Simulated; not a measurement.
# H7TlCa16N8, r2SCAN: a self-consistent calculation at fixed positions

Program: an electronic-structure code (development build), plane waves with its own PAW datasets. The cell is a crystal's, with a point defect. It was generated, and needn't be a real material.

## Input

Lengths are in Å, energies in eV and positions fractional. Keys for the starting density, mixing and convergence are left out.

```yaml
crystal:
  lattice:
    - [-4.753505, -0.132456, 4.999575]
    - [4.767215, 0.045462, 5.013285]
    - [0.177917, 10.379703, -0.086994]
  atoms:
    - { symbol: H, position: [3.1e-05, 0.003094, 0.993622] }
    - { symbol: H, position: [0.494155, 0.505431, 0.502009] }
    - { symbol: H, position: [0.246332, 0.243905, 0.244124] }
    - { symbol: H, position: [0.748169, 0.751517, 0.754794] }
    - { symbol: Tl, position: [0.258251, 0.751104, 0.758546] }
    - { symbol: H, position: [0.734986, 0.255495, 0.256017] }
    - { symbol: H, position: [0.988573, 0.498334, 0.993183] }
    - { symbol: H, position: [0.497477, 0.003059, 0.509988] }
    - { symbol: Ca, position: [0.990583, 0.505675, 0.257413] }
    - { symbol: Ca, position: [0.490717, 0.009231, 0.753985] }
    - { symbol: Ca, position: [0.244178, 0.743828, 0.00094] }
    - { symbol: Ca, position: [0.764041, 0.245051, 0.501398] }
    - { symbol: Ca, position: [0.241539, 0.266593, 0.000978] }
    - { symbol: Ca, position: [0.751774, 0.74485, 0.500379] }
    - { symbol: Ca, position: [0.000374, 0.998378, 0.749126] }
    - { symbol: Ca, position: [0.508419, 0.507898, 0.249721] }
    - { symbol: Ca, position: [0.253097, 0.737134, 0.500755] }
    - { symbol: Ca, position: [0.731752, 0.239999, 0.002026] }
    - { symbol: Ca, position: [0.014054, 0.523121, 0.741598] }
    - { symbol: Ca, position: [0.505503, 0.997164, 0.24667] }
    - { symbol: Ca, position: [0.00253, 0.982018, 0.252648] }
    - { symbol: Ca, position: [0.50709, 0.503899, 0.748581] }
    - { symbol: Ca, position: [0.243522, 0.245309, 0.502927] }
    - { symbol: Ca, position: [0.750242, 0.743669, 0.002737] }
    - { symbol: "N", position: [0.017073, 0.999028, 0.500023] }
    - { symbol: "N", position: [0.506772, 0.506998, 0.994127] }
    - { symbol: "N", position: [0.240081, 0.247091, 0.749849] }
    - { symbol: "N", position: [0.750168, 0.739187, 0.244689] }
    - { symbol: "N", position: [0.253954, 0.746333, 0.250626] }
    - { symbol: "N", position: [0.757382, 0.258108, 0.749499] }
    - { symbol: "N", position: [0.999344, 0.495564, 0.505878] }
    - { symbol: "N", position: [0.50771, 0.999025, 0.998768] }
kpoints:
  mp_grid: { grid: [3, 3, 2], shift: [0.5, 0.5, 0.0] }
magnetization:
  spin_polarized: false
scf:
  occupations: { method: fermi_dirac }
  lower_state_search: "off"
hamiltonian:
  pseudopotentials: { kind: paw }
  xc: r2scan
basis:
  ecutwfc: 500
```

## Result

- Free energy: -43811.1538 eV per cell, -1369.0986 eV per atom (its zero depends on the PAW datasets)
- Energy extrapolated to zero smearing: -43811.0954 eV per cell
- Valence electrons: 220
- k-points at the start of the run: 10
- Spin: not polarised

Electrons near each atom are the smooth valence density's integral over a sphere (radii in Å: H 0.66, Tl 1.40, Ca 1.40, N 1.02). The spheres may overlap, only waves up to 11 Å⁻¹ are summed, and the values aren't ionic charges.

| Atom | Electrons |
|---|---|
| H 1 | 0.66 |
| H 2 | 0.66 |
| H 3 | 0.65 |
| H 4 | 0.66 |
| Tl 5 | 12.06 |
| H 6 | 0.67 |
| H 7 | 0.66 |
| H 8 | 0.66 |
| Ca 9 | 8.63 |
| Ca 10 | 8.79 |
| Ca 11 | 8.74 |
| Ca 12 | 8.58 |
| Ca 13 | 8.51 |
| Ca 14 | 8.55 |
| Ca 15 | 8.82 |
| Ca 16 | 8.62 |
| Ca 17 | 8.71 |
| Ca 18 | 8.62 |
| Ca 19 | 8.85 |
| Ca 20 | 8.56 |
| Ca 21 | 8.60 |
| Ca 22 | 8.84 |
| Ca 23 | 8.62 |
| Ca 24 | 8.61 |
| N 25 | 4.73 |
| N 26 | 4.73 |
| N 27 | 4.71 |
| N 28 | 4.78 |
| N 29 | 4.74 |
| N 30 | 4.67 |
| N 31 | 4.77 |
| N 32 | 4.72 |

Long-wave Fourier components of the smooth valence density, as the integral over the cell of the density times exp(-iG·r), in electrons:

| h k l | d, Å | Re | Im |
|---|---|---|---|
| 0 0 1 | 10.373 | 0.05 | 11.9 |
| 0 1 0 | 6.909 | -1.98 | 13.7 |
| 1 0 0 | 6.886 | 0.57 | -10.4 |
| 1 0 -1 | 5.840 | -30.3 | 0.53 |
| 0 1 1 | 5.788 | 7.46 | 1.30 |
| 0 1 -1 | 5.713 | -6.43 | 0.83 |
| 1 0 1 | 5.640 | -6.29 | 0.77 |
| 0 0 2 | 5.187 | -9.30 | -0.26 |
| 1 1 0 | 5.006 | 9.28 | -0.10 |
| 1 -1 0 | 4.758 | -9.15 | -0.74 |
| 1 1 -1 | 4.539 | 0.52 | -6.01 |
| 1 1 1 | 4.478 | 0.06 | 11.7 |
| 1 -1 -1 | 4.385 | 0.48 | 8.28 |
| 1 -1 1 | 4.267 | -0.80 | -8.86 |

This state isn't known to be the ground state.
